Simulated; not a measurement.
# H2Ni2O8, a composed functional: a self-consistent calculation at fixed positions

Program: an electronic-structure code (development build), plane waves with its own PAW datasets. The cell is a known structure type with other elements put in, at an estimated volume. It was generated, and needn't be a real material.

## Input

Lengths are in Å, energies in eV and positions fractional. Keys for the starting density, mixing and convergence are left out.

```yaml
crystal:
  lattice:
    - [4.463639, 0.0, 0.0]
    - [0.0, 5.412081, 0.0]
    - [-0.00658, 0.0, 4.705663]
  atoms:
    - { symbol: H, position: [0.0, 0.16416, 0.25] }
    - { symbol: H, position: [0.0, 0.83584, 0.75] }
    - { symbol: Ni, position: [0.5, 0.32319, 0.75] }
    - { symbol: Ni, position: [0.5, 0.67681, 0.25] }
    - { symbol: O, position: [0.2167, 0.39683, 0.5833] }
    - { symbol: O, position: [0.7833, 0.39683, 0.9167] }
    - { symbol: O, position: [0.7833, 0.60317, 0.4167] }
    - { symbol: O, position: [0.2167, 0.60317, 0.0833] }
    - { symbol: O, position: [0.2583, 0.22504, 0.09] }
    - { symbol: O, position: [0.7417, 0.22504, 0.41] }
    - { symbol: O, position: [0.7417, 0.77496, 0.91] }
    - { symbol: O, position: [0.2583, 0.77496, 0.59] }
kpoints:
  mp_grid: { grid: [4, 4, 4], shift: [0.5, 0.5, 0.5] }
magnetization:
  spin_polarized: false
scf:
  occupations: { method: fermi_dirac }
  lower_state_search: "off"
hamiltonian:
  pseudopotentials: { kind: paw }
  xc: { exchange: rpbe, correlation: lda }
basis:
  ecutwfc: 420
```

## Result

- Free energy: -16370.8991 eV per cell, -1364.2416 eV per atom (its zero depends on the PAW datasets)
- Energy extrapolated to zero smearing: -16370.6945 eV per cell
- Valence electrons: 86
- k-points at the start of the run: 16
- Spin: not polarised

Electrons near each atom are the smooth valence density's integral over a sphere (radii in Å: H 0.66, Ni 1.38, O 0.95). The spheres may overlap, only waves up to 11 Å⁻¹ are summed, and the values aren't ionic charges.

| Atom | Electrons |
|---|---|
| H 1 | 0.52 |
| H 2 | 0.52 |
| Ni 3 | 20.05 |
| Ni 4 | 20.05 |
| O 5 | 5.67 |
| O 6 | 5.67 |
| O 7 | 5.67 |
| O 8 | 5.67 |
| O 9 | 5.41 |
| O 10 | 5.41 |
| O 11 | 5.41 |
| O 12 | 5.41 |

Long-wave Fourier components of the smooth valence density, as its integral over the cell times exp(-iG·r), in electrons:

| h k l | d, Å | Re | Im |
|---|---|---|---|
| 0 1 0 | 5.412 | -27.4 | 0.00 |
| 1 0 0 | 4.464 | -26.2 | 0.00 |
| 0 1 1 | 3.551 | 20.2 | 0.00 |
| 0 1 -1 | 3.551 | -20.2 | 0.00 |
| 1 1 0 | 3.443 | 9.83 | 0.00 |
| 1 -1 0 | 3.443 | 9.83 | 0.00 |
| 1 1 -1 | 2.780 | 17.0 | 0.00 |
| 1 -1 -1 | 2.780 | -17.0 | 0.00 |
| 1 1 1 | 2.777 | -27.6 | 0.00 |
| 1 -1 1 | 2.777 | 27.6 | 0.00 |
| 0 2 0 | 2.706 | -27.0 | 0.00 |
| 0 0 2 | 2.353 | -11.0 | 0.00 |
| 0 2 1 | 2.346 | -28.6 | 0.00 |
| 0 2 -1 | 2.346 | 28.6 | 0.00 |

This state isn't known to be the ground state.
